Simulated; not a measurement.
# TlY, PBE: a self-consistent calculation at fixed positions

Program: an electronic-structure code (development build), plane waves with its own PAW datasets. The cell is a known structure type with other elements put in, then strained and with its atoms displaced. It was generated, and needn't be a real material.

## Input

Lengths are in Å, energies in eV and positions fractional. Keys for the starting density, mixing and convergence are left out.

```yaml
crystal:
  lattice:
    - [3.83025, -0.020404, 0.018216]
    - [-0.020404, 3.849973, -0.000515]
    - [0.018216, -0.000515, 3.829069]
  atoms:
    - { symbol: Tl, position: [0.567894, 0.544011, 0.618928] }
    - { symbol: "Y", position: [0.002356, 0.935262, 0.98212] }
kpoints:
  mp_grid: { grid: [5, 5, 5], shift: [0.5, 0.5, 0.5] }
magnetization:
  spin_polarized: false
scf:
  occupations: { method: fermi_dirac }
  lower_state_search: "off"
hamiltonian:
  pseudopotentials: { kind: paw }
  xc: pbe
basis:
  ecutwfc: 420
```

## Result

- Free energy: -15292.8207 eV per cell, -7646.4103 eV per atom (its zero depends on the PAW datasets)
- Energy extrapolated to zero smearing: -15292.8029 eV per cell
- Valence electrons: 24
- k-points at the start of the run: 63
- Spin: not polarised

Electrons near each atom are the smooth valence density's integral over a sphere (radii in Å: Tl 1.40, Y 1.40). The spheres may overlap, only waves up to 11 Å⁻¹ are summed, and the values aren't ionic charges.

| Atom | Electrons |
|---|---|
| Tl 1 | 11.48 |
| Y 2 | 8.93 |

Long-wave Fourier components of the smooth valence density, as its integral over the cell times exp(-iG·r), in electrons:

| h k l | d, Å | Re | Im |
|---|---|---|---|
| 0 1 0 | 3.850 | -2.24 | 5.06 |
| 1 0 0 | 3.830 | -1.23 | 3.52 |
| 0 0 1 | 3.829 | 0.26 | 6.68 |
| 1 -1 0 | 2.730 | 10.3 | -2.81 |
| 1 0 1 | 2.721 | 6.92 | -5.20 |
| 0 1 -1 | 2.715 | 9.85 | 4.10 |
| 0 1 1 | 2.715 | 7.13 | -2.95 |
| 1 1 0 | 2.701 | 8.80 | -2.19 |
| 1 0 -1 | 2.695 | 10.2 | 1.32 |
| 1 -1 1 | 2.230 | 0.53 | 2.47 |
| 1 -1 -1 | 2.216 | -0.67 | -4.29 |
| 1 1 1 | 2.214 | 2.58 | 6.09 |
| 1 1 -1 | 2.200 | -1.11 | 0.76 |
| 0 2 0 | 1.925 | 4.78 | 0.12 |

This state isn't known to be the ground state.
